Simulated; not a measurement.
# Li2S4SnBa2O4, PBE: a self-consistent calculation at fixed positions

Program: an electronic-structure code (development build), plane waves with its own PAW datasets. The cell is a stack of two films. It was generated, and needn't be a real material.

## Input

Lengths are in Å, energies in eV and positions fractional. Keys for the starting density, mixing and convergence are left out.

```yaml
crystal:
  lattice:
    - [3.70478, -0.000139, 0.005128]
    - [-1.85214, -6.65327, -0.004898]
    - [0.013673, 0.003463, 9.882783]
  atoms:
    - { symbol: Li, position: [0.10838, 0.314842, 0.113772] }
    - { symbol: Li, position: [0.644287, 0.376249, 0.331584] }
    - { symbol: S, position: [0.470323, 0.043996, 0.061869] }
    - { symbol: S, position: [0.018296, 0.108428, 0.274502] }
    - { symbol: S, position: [0.750864, 0.572725, 0.170865] }
    - { symbol: S, position: [0.271612, 0.641645, 0.380447] }
    - { symbol: Sn, position: [0.567665, 0.230228, 0.734164] }
    - { symbol: Ba, position: [0.219222, 0.580736, 0.914099] }
    - { symbol: Ba, position: [0.882313, 0.883977, 0.562521] }
    - { symbol: O, position: [0.529131, 0.147581, 0.483878] }
    - { symbol: O, position: [0.035831, 0.221408, 0.742978] }
    - { symbol: O, position: [0.392365, 0.950796, 0.813048] }
    - { symbol: O, position: [0.692328, 0.509192, 0.655027] }
kpoints:
  mp_grid: { grid: [5, 3, 2], shift: [0.0, 0.5, 0.0] }
magnetization:
  spin_polarized: false
scf:
  occupations: { method: fermi_dirac }
  lower_state_search: "off"
hamiltonian:
  pseudopotentials: { kind: paw }
  xc: pbe
basis:
  ecutwfc: 420
```

## Result

- Free energy: -24209.5730 eV per cell, -1862.2748 eV per atom (its zero depends on the PAW datasets)
- Energy extrapolated to zero smearing: -24209.4575 eV per cell
- Valence electrons: 88
- k-points at the start of the run: 16
- Spin: not polarised

Electrons near each atom are the smooth valence density's integral over a sphere (radii in Å: Li 1.40, S 1.32, Sn 1.40, Ba 1.40, O 0.95). The spheres may overlap, only waves up to 11 Å⁻¹ are summed, and the values aren't ionic charges.

| Atom | Electrons |
|---|---|
| Li 1 | 3.21 |
| Li 2 | 3.23 |
| S 3 | 4.91 |
| S 4 | 4.98 |
| S 5 | 5.23 |
| S 6 | 5.04 |
| Sn 7 | 13.20 |
| Ba 8 | 7.39 |
| Ba 9 | 7.43 |
| O 10 | 5.44 |
| O 11 | 5.90 |
| O 12 | 5.56 |
| O 13 | 5.53 |

Long-wave Fourier components of the smooth valence density, as its integral over the cell times exp(-iG·r), in electrons:

| h k l | d, Å | Re | Im |
|---|---|---|---|
| 0 0 1 | 9.883 | -5.59 | 15.9 |
| 0 1 0 | 6.653 | 2.90 | -13.8 |
| 0 1 -1 | 5.521 | -13.2 | -2.20 |
| 0 1 1 | 5.517 | 4.70 | 5.60 |
| 0 0 2 | 4.941 | -13.3 | -3.24 |
| 0 1 -2 | 3.968 | 6.51 | 13.6 |
| 0 1 2 | 3.966 | -2.14 | 14.8 |
| 1 0 0 | 3.569 | -9.69 | 3.17 |
| 1 -1 0 | 3.569 | -8.01 | -9.71 |
| 1 -1 1 | 3.360 | 0.62 | 0.13 |
| 1 0 1 | 3.360 | -0.23 | -16.8 |
| 1 0 -1 | 3.354 | 3.18 | -1.81 |
| 1 -1 -1 | 3.354 | -11.2 | 12.1 |
| 0 2 0 | 3.327 | 0.24 | -11.7 |

This state isn't known to be the ground state.
